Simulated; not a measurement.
# GaN, a composed functional: a self-consistent calculation at fixed positions

Program: an electronic-structure code (development build), plane waves with its own PAW datasets. The cell matches entry 1536825 of the Crystallography Open Database, at 1.011 times its volume per atom.

## Input

Lengths are in Å, energies in eV and positions fractional. Keys for the starting density, mixing and convergence are left out.

```yaml
crystal:
  lattice:
    - [0.0, 1.999635, 1.999635]
    - [1.999635, 0.0, 1.999635]
    - [1.999635, 1.999635, 0.0]
  atoms:
    - { symbol: Ga, position: [0.5, 0.5, 0.5] }
    - { symbol: "N", position: [0.0, 0.0, 0.0] }
kpoints:
  mp_grid: { grid: [8, 8, 8], shift: [0.0, 0.0, 0.0] }
magnetization:
  spin_polarized: false
scf:
  occupations: { method: methfessel_paxton, width: 0.1797 }
  lower_state_search: "off"
hamiltonian:
  pseudopotentials: { kind: paw }
  xc: { exchange: r2scan, correlation: pbe }
basis:
  ecutwfc: 500
```

## Result

- Free energy: -4174.8830 eV per cell, -2087.4415 eV per atom (its zero depends on the PAW datasets)
- Energy extrapolated to zero smearing: -4174.8830 eV per cell
- Valence electrons: 18
- k-points at the start of the run: 29
- Spin: not polarised

Electrons near each atom are the smooth valence density's integral over a sphere (radii in Å: Ga 1.40, N 1.02). The spheres may overlap, only waves up to 11 Å⁻¹ are summed, and the values aren't ionic charges.

| Atom | Electrons |
|---|---|
| Ga 1 | 13.28 |
| N 2 | 5.29 |

Long-wave Fourier components of the smooth valence density, as its integral over the cell times exp(-iG·r), in electrons:

| h k l | d, Å | Re | Im |
|---|---|---|---|
| 0 0 1 | 2.309 | -5.03 | 0.00 |
| 0 1 0 | 2.309 | -5.03 | 0.00 |
| 1 0 0 | 2.309 | -5.03 | 0.00 |
| 1 1 1 | 2.309 | -5.03 | 0.00 |
| 0 1 1 | 2.000 | 9.17 | 0.00 |
| 1 0 1 | 2.000 | 9.17 | 0.00 |
| 1 1 0 | 2.000 | 9.17 | 0.00 |
| 0 1 -1 | 1.414 | 5.96 | 0.00 |
| 1 0 -1 | 1.414 | 5.96 | 0.00 |
| 1 1 2 | 1.414 | 5.96 | 0.00 |
| 1 2 1 | 1.414 | 5.96 | 0.00 |
| 1 -1 0 | 1.414 | 5.96 | 0.00 |
| 2 1 1 | 1.414 | 5.96 | 0.00 |
| 0 1 2 | 1.206 | -3.80 | 0.00 |

This state isn't known to be the ground state.
